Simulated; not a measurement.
# SbNiCa, PBE: a self-consistent calculation at fixed positions

Program: an electronic-structure code (development build), plane waves with its own PAW datasets. The cell is a known structure type with other elements put in, then strained and with its atoms displaced. It was generated, and needn't be a real material.

## Input

Lengths are in Å, energies in eV and positions fractional. Keys for the starting density, mixing and convergence are left out.

```yaml
crystal:
  lattice:
    - [-0.007359, 3.252557, 3.242665]
    - [3.248065, -0.013021, 3.248327]
    - [3.238304, 3.248459, -0.00326]
  atoms:
    - { symbol: Sb, position: [0.976902, 0.009849, 0.007491] }
    - { symbol: Ni, position: [0.211635, 0.241588, 0.28843] }
    - { symbol: Ca, position: [0.498943, 0.490497, 0.516983] }
kpoints:
  mp_grid: { grid: [5, 5, 5], shift: [0.0, 0.5, 0.0] }
magnetization:
  spin_polarized: false
scf:
  occupations: { method: fermi_dirac }
  lower_state_search: "off"
hamiltonian:
  pseudopotentials: { kind: paw }
  xc: pbe
basis:
  ecutwfc: 420
```

## Result

- Free energy: -14142.6724 eV per cell, -4714.2241 eV per atom (its zero depends on the PAW datasets)
- Energy extrapolated to zero smearing: -14142.6291 eV per cell
- Valence electrons: 43
- k-points at the start of the run: 63
- Spin: not polarised

Electrons near each atom are the smooth valence density's integral over a sphere (radii in Å: Sb 1.40, Ni 1.38, Ca 1.40). The spheres may overlap, only waves up to 11 Å⁻¹ are summed, and the values aren't ionic charges.

| Atom | Electrons |
|---|---|
| Sb 1 | 13.14 |
| Ni 2 | 17.45 |
| Ca 3 | 8.59 |

Long-wave Fourier components of the smooth valence density, as its integral over the cell times exp(-iG·r), in electrons:

| h k l | d, Å | Re | Im |
|---|---|---|---|
| 0 1 0 | 3.764 | 4.62 | -16.0 |
| 1 0 0 | 3.755 | 7.31 | -13.1 |
| 0 0 1 | 3.749 | 0.27 | -14.3 |
| 1 1 1 | 3.744 | 3.04 | 15.6 |
| 1 0 1 | 3.257 | 1.24 | 0.34 |
| 1 1 0 | 3.247 | 1.86 | -2.92 |
| 0 1 1 | 3.247 | 1.48 | 1.35 |
| 1 -1 0 | 2.305 | 22.5 | 3.37 |
| 0 1 -1 | 2.303 | 22.3 | 4.01 |
| 1 2 1 | 2.297 | 22.7 | 1.13 |
| 2 1 1 | 2.296 | 22.1 | 4.46 |
| 1 0 -1 | 2.295 | 21.3 | 7.19 |
| 1 1 2 | 2.293 | 22.5 | -2.89 |
| 1 -1 1 | 1.967 | 1.61 | -8.81 |

This state isn't known to be the ground state.
